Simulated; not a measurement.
# Mo6S8SnSe, PBE: a self-consistent calculation at fixed positions

Program: an electronic-structure code (development build), plane waves with its own PAW datasets. The cell is a crystal's, with a point defect. It was generated, and needn't be a real material.

## Input

Lengths are in Å, energies in eV and positions fractional. Keys for the starting density, mixing and convergence are left out.

```yaml
crystal:
  lattice:
    - [6.441786, -0.014541, 0.033361]
    - [0.030428, 6.514848, 0.020193]
    - [0.078228, 0.065029, 6.550097]
  atoms:
    - { symbol: Mo, position: [0.220905, 0.574005, 0.428112] }
    - { symbol: Mo, position: [0.421161, 0.223226, 0.57894] }
    - { symbol: Mo, position: [0.573839, 0.412073, 0.253761] }
    - { symbol: Mo, position: [0.774517, 0.444738, 0.585038] }
    - { symbol: Mo, position: [0.577224, 0.763223, 0.470502] }
    - { symbol: Mo, position: [0.446064, 0.611872, 0.792103] }
    - { symbol: S, position: [0.726467, 0.131672, 0.385101] }
    - { symbol: S, position: [0.397026, 0.735408, 0.141543] }
    - { symbol: S, position: [0.13067, 0.384336, 0.758448] }
    - { symbol: S, position: [0.256976, 0.847383, 0.592119] }
    - { symbol: S, position: [0.624827, 0.250819, 0.874674] }
    - { symbol: S, position: [0.859863, 0.614743, 0.262891] }
    - { symbol: Sn, position: [0.997902, 0.985711, 0.010656] }
    - { symbol: S, position: [0.228987, 0.247678, 0.230657] }
    - { symbol: S, position: [0.74854, 0.741569, 0.768664] }
    - { symbol: Se, position: [0.031948, 0.057695, 0.446628] }
kpoints:
  mp_grid: { grid: [3, 3, 3], shift: [0.5, 0.5, 0.5] }
magnetization:
  spin_polarized: false
scf:
  occupations: { method: fermi_dirac }
  lower_state_search: "off"
hamiltonian:
  pseudopotentials: { kind: paw }
  xc: pbe
basis:
  ecutwfc: 420
```

## Result

- Free energy: -48448.1624 eV per cell, -3028.0101 eV per atom (its zero depends on the PAW datasets)
- Energy extrapolated to zero smearing: -48448.0978 eV per cell
- Valence electrons: 162
- k-points at the start of the run: 14
- Spin: not polarised

Electrons near each atom are the smooth valence density's integral over a sphere (radii in Å: Mo 1.40, S 1.32, Sn 1.40, Se 1.40). The spheres may overlap, only waves up to 11 Å⁻¹ are summed, and the values aren't ionic charges.

| Atom | Electrons |
|---|---|
| Mo 1 | 13.23 |
| Mo 2 | 12.99 |
| Mo 3 | 13.26 |
| Mo 4 | 13.23 |
| Mo 5 | 13.42 |
| Mo 6 | 13.25 |
| S 7 | 6.04 |
| S 8 | 5.58 |
| S 9 | 5.49 |
| S 10 | 6.20 |
| S 11 | 5.47 |
| S 12 | 5.66 |
| Sn 13 | 12.01 |
| S 14 | 5.58 |
| S 15 | 5.96 |
| Se 16 | 15.64 |

Long-wave Fourier components of the smooth valence density, as its integral over the cell times exp(-iG·r), in electrons:

| h k l | d, Å | Re | Im |
|---|---|---|---|
| 0 0 1 | 6.549 | -43.0 | -2.40 |
| 0 1 0 | 6.514 | -15.3 | -0.70 |
| 1 0 0 | 6.441 | -14.7 | -0.64 |
| 0 1 1 | 4.649 | 4.38 | -0.81 |
| 1 0 1 | 4.632 | 6.52 | -5.50 |
| 0 1 -1 | 4.589 | 10.8 | 7.99 |
| 1 1 0 | 4.585 | 30.2 | -10.2 |
| 1 -1 0 | 4.575 | 27.0 | 1.33 |
| 1 0 -1 | 4.554 | 7.23 | 9.39 |
| 1 1 1 | 3.794 | 9.86 | 0.07 |
| 1 -1 1 | 3.756 | 2.19 | -4.02 |
| 1 -1 -1 | 3.745 | 6.22 | 4.28 |
| 1 1 -1 | 3.719 | 2.44 | 14.2 |
| 0 0 2 | 3.275 | 12.7 | 6.81 |

This state isn't known to be the ground state.
